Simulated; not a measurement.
# RbCd4As3, a composed functional: a self-consistent calculation at fixed positions

Program: an electronic-structure code (development build), plane waves with its own PAW datasets. The cell is strained, with displaced atoms. It was generated, and needn't be a real material.

## Input

Lengths are in Å, energies in eV and positions fractional. Keys for the starting density, mixing and convergence are left out.

```yaml
crystal:
  lattice:
    - [4.604644, -0.000533, -0.003095]
    - [-2.302783, 4.013594, 0.00446]
    - [-2.310994, 1.347296, 12.696192]
  atoms:
    - { symbol: Rb, position: [0.51625, 0.49902, 0.49398] }
    - { symbol: Cd, position: [0.080452, 0.905224, 0.256863] }
    - { symbol: Cd, position: [0.907543, 0.076021, 0.733801] }
    - { symbol: Cd, position: [0.307423, 0.701119, 0.906604] }
    - { symbol: Cd, position: [0.692437, 0.302699, 0.103617] }
    - { symbol: As, position: [0.230688, 0.75978, 0.693872] }
    - { symbol: As, position: [0.779149, 0.247527, 0.306514] }
    - { symbol: As, position: [0.996289, 0.025084, 0.996528] }
kpoints:
  mp_grid: { grid: [3, 3, 1], shift: [0, 0, 0] }
magnetization:
  spin_polarized: false
scf:
  occupations: { method: fermi_dirac }
hamiltonian:
  pseudopotentials: { kind: paw }
  xc:
    exchange: hjs_pbesol
    correlation: pbesol
    exx: { coeff: 0.309, omega: 0.277 }
basis:
  ecutwfc: 420
```

## Result

The hybrid ran on the mesh above. Its free energy and density were then corrected to a 5×5×2 mesh, by adding the change that a PBEsol run showed between the two meshes.

- Free energy: -50576.4487 eV per cell, -6322.0561 eV per atom (its zero depends on the PAW datasets)
- Valence electrons: 134
- k-points at the start of the run: 5
- Spin: not polarised

Electrons near each atom are the smooth valence density's integral over a sphere (radii in Å: Rb 1.40, Cd 1.40, As 1.40). The spheres may overlap, only waves up to 11 Å⁻¹ are summed, and the values aren't ionic charges.

| Atom | Electrons |
|---|---|
| Rb 1 | 7.46 |
| Cd 2 | 18.67 |
| Cd 3 | 18.67 |
| Cd 4 | 18.61 |
| Cd 5 | 18.63 |
| As 6 | 14.03 |
| As 7 | 14.07 |
| As 8 | 13.93 |

Long-wave Fourier components of the smooth valence density, as its integral over the cell times exp(-iG·r), in electrons:

| h k l | d, Å | Re | Im |
|---|---|---|---|
| 0 0 1 | 12.694 | 24.9 | -1.07 |
| 0 0 2 | 6.347 | -23.9 | -1.67 |
| 0 0 3 | 4.231 | 25.5 | 1.53 |
| 0 1 0 | 3.991 | 24.0 | -0.23 |
| 1 -1 -1 | 3.974 | 28.0 | 0.97 |
| 1 0 0 | 3.972 | 25.5 | 1.72 |
| 0 1 1 | 3.928 | -16.4 | 1.52 |
| 1 0 -1 | 3.909 | -17.5 | -0.78 |
| 1 -1 0 | 3.908 | -15.6 | 1.09 |
| 0 1 -1 | 3.696 | 29.1 | -2.98 |
| 1 -1 -2 | 3.686 | 28.6 | 2.73 |
| 1 0 1 | 3.682 | 26.8 | -1.89 |
| 0 1 2 | 3.553 | -36.9 | -3.00 |
| 1 0 -2 | 3.538 | -38.9 | -1.01 |

This state isn't known to be the ground state.
